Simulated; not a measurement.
# Li6Er2Si4, PBE: a self-consistent calculation at fixed positions

Program: an electronic-structure code (development build), plane waves with its own PAW datasets. The cell is a known structure type with other elements put in, at an estimated volume. It was generated, and needn't be a real material.

## Input

Lengths are in Å, energies in eV and positions fractional. Keys for the starting density, mixing and convergence are left out.

```yaml
crystal:
  lattice:
    - [2.06449399, 3.57580536, 6.57761183]
    - [-2.06449399, 3.57580536, 0.0]
    - [2.06449399, 3.57580536, -6.57761183]
  atoms:
    - { symbol: Li, position: [0.48865, 0.3334, 0.84465] }
    - { symbol: Li, position: [0.98865, 0.3334, 0.34465] }
    - { symbol: Li, position: [0.01135, 0.6666, 0.65535] }
    - { symbol: Li, position: [0.51135, 0.6666, 0.15535] }
    - { symbol: Li, position: [0.25, 0.0, 0.75] }
    - { symbol: Li, position: [0.75, 0.0, 0.25] }
    - { symbol: Er, position: [0.0, 0.0, 0.0] }
    - { symbol: Er, position: [0.5, 0.0, 0.5] }
    - { symbol: Si, position: [0.292745, 0.3334, 0.040555] }
    - { symbol: Si, position: [0.792745, 0.3334, 0.540555] }
    - { symbol: Si, position: [0.207255, 0.6666, 0.459445] }
    - { symbol: Si, position: [0.707255, 0.6666, 0.959445] }
kpoints:
  mp_grid: { grid: [3, 5, 3], shift: [0.0, 0.5, 0.0] }
magnetization:
  spin_polarized: true
scf:
  occupations: { method: fermi_dirac, width: 0.0292 }
hamiltonian:
  pseudopotentials: { kind: paw }
  xc: pbe
basis:
  ecutwfc: 420
```

## Result

- Free energy: -27948.8632 eV per cell, -2329.0719 eV per atom (its zero depends on the PAW datasets)
- Energy extrapolated to zero smearing: -27948.8498 eV per cell
- Valence electrons: 78
- k-points at the start of the run: 23
- Spin: collinear
- Total spin moment of the cell: about 5.4 μB

Electrons near each atom are the smooth valence density's integral over a sphere (radii in Å: Li 1.40, Er 1.40, Si 1.40). The spheres may overlap, only waves up to 11 Å⁻¹ are summed, and the values aren't ionic charges. The spin moments are the program's own, from other spheres that don't overlap.

| Atom | Electrons | Spin moment, μB |
|---|---|---|
| Li 1 | 3.13 | 0.00 |
| Li 2 | 3.13 | 0.00 |
| Li 3 | 3.13 | 0.00 |
| Li 4 | 3.13 | 0.00 |
| Li 5 | 2.86 | 0.00 |
| Li 6 | 2.86 | 0.00 |
| Er 7 | 19.95 | 2.70 |
| Er 8 | 19.95 | 2.70 |
| Si 9 | 3.25 | -0.01 |
| Si 10 | 3.25 | -0.01 |
| Si 11 | 3.25 | -0.01 |
| Si 12 | 3.25 | -0.01 |

Long-wave Fourier components of the smooth valence density, as its integral over the cell times exp(-iG·r), in electrons:

| h k l | d, Å | Re | Im |
|---|---|---|---|
| 1 0 -1 | 6.578 | 27.6 | 0.00 |
| 0 1 0 | 3.576 | 28.6 | 0.00 |
| 1 0 1 | 3.576 | 28.6 | 0.00 |
| 1 1 1 | 3.576 | 28.6 | 0.00 |
| 2 0 -2 | 3.289 | 27.0 | 0.00 |
| 0 0 2 | 3.142 | 27.2 | 0.00 |
| 1 1 -1 | 3.142 | 29.3 | 0.00 |
| 1 -1 -1 | 3.142 | 27.2 | 0.00 |
| 2 0 0 | 3.142 | 29.3 | 0.00 |
| 0 1 2 | 3.142 | 29.3 | 0.00 |
| 2 1 0 | 3.142 | 27.2 | 0.00 |
| 1 0 -3 | 2.421 | 35.1 | 0.00 |
| 2 1 -2 | 2.421 | 23.8 | 0.00 |
| 2 -1 -2 | 2.421 | 35.1 | 0.00 |

This state isn't known to be the ground state. An open f shell has many self-consistent states, and a run often ends in a higher one.
